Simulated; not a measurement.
# Sn2H2Ga, a composed functional: a self-consistent calculation at fixed positions

Program: an electronic-structure code (development build), plane waves with its own PAW datasets. The cell is a known structure type with other elements put in, at an estimated volume, with no exact symmetry. It was generated, and needn't be a real material.

## Input

Lengths are in Å, energies in eV and positions fractional. Keys for the starting density, mixing and convergence are left out.

```yaml
crystal:
  lattice:
    - [2.13716273, 3.71186248, 0.00540148]
    - [-2.16581599, 3.72840519, -0.00122945]
    - [0.00709284, 0.00257661, 4.6022262]
  atoms:
    - { symbol: Sn, position: [0.336549, 0.333101, 0.46561] }
    - { symbol: Sn, position: [0.667376, 0.662892, 0.525643] }
    - { symbol: H, position: [0.336814, 0.329843, 0.107514] }
    - { symbol: H, position: [0.662273, 0.665114, 0.892016] }
    - { symbol: Ga, position: [0.999941, 0.001535, 0.996927] }
kpoints:
  mp_grid: { grid: [5, 5, 4], shift: [0.0, 0.0, 0.0] }
magnetization:
  spin_polarized: false
scf:
  occupations: { method: fermi_dirac, width: 0.0192 }
  lower_state_search: "off"
hamiltonian:
  pseudopotentials: { kind: paw }
  xc: { exchange: { rpbe: 0.68, b88: 0.32 }, correlation: pbe }
basis:
  ecutwfc: 420
```

## Result

- Free energy: -15890.1870 eV per cell, -3178.0374 eV per atom (its zero depends on the PAW datasets)
- Energy extrapolated to zero smearing: -15890.1855 eV per cell
- Valence electrons: 43
- k-points at the start of the run: 51
- Spin: not polarised

Electrons near each atom are the smooth valence density's integral over a sphere (radii in Å: Sn 1.40, H 0.66, Ga 1.40). The spheres may overlap, only waves up to 11 Å⁻¹ are summed, and the values aren't ionic charges.

| Atom | Electrons |
|---|---|
| Sn 1 | 12.85 |
| Sn 2 | 12.82 |
| H 3 | 0.71 |
| H 4 | 0.70 |
| Ga 5 | 11.67 |

Long-wave Fourier components of the smooth valence density, as its integral over the cell times exp(-iG·r), in electrons:

| h k l | d, Å | Re | Im |
|---|---|---|---|
| 0 0 1 | 4.602 | -9.07 | -0.37 |
| 0 1 0 | 3.737 | -0.52 | -0.23 |
| 1 1 0 | 3.720 | 0.01 | -0.11 |
| 1 0 0 | 3.712 | -0.50 | 0.12 |
| 0 1 -1 | 2.904 | 19.6 | -0.41 |
| 0 1 1 | 2.898 | 13.0 | 0.28 |
| 1 1 1 | 2.895 | 19.2 | 0.37 |
| 1 0 1 | 2.894 | 12.9 | 0.25 |
| 1 1 -1 | 2.892 | 12.5 | -0.41 |
| 1 0 -1 | 2.885 | 19.4 | -0.58 |
| 0 0 2 | 2.301 | 19.5 | 0.93 |
| 1 2 0 | 2.156 | 19.9 | 0.04 |
| 1 -1 0 | 2.151 | 19.8 | -0.23 |
| 2 1 0 | 2.142 | 19.7 | -0.18 |

This state isn't known to be the ground state.
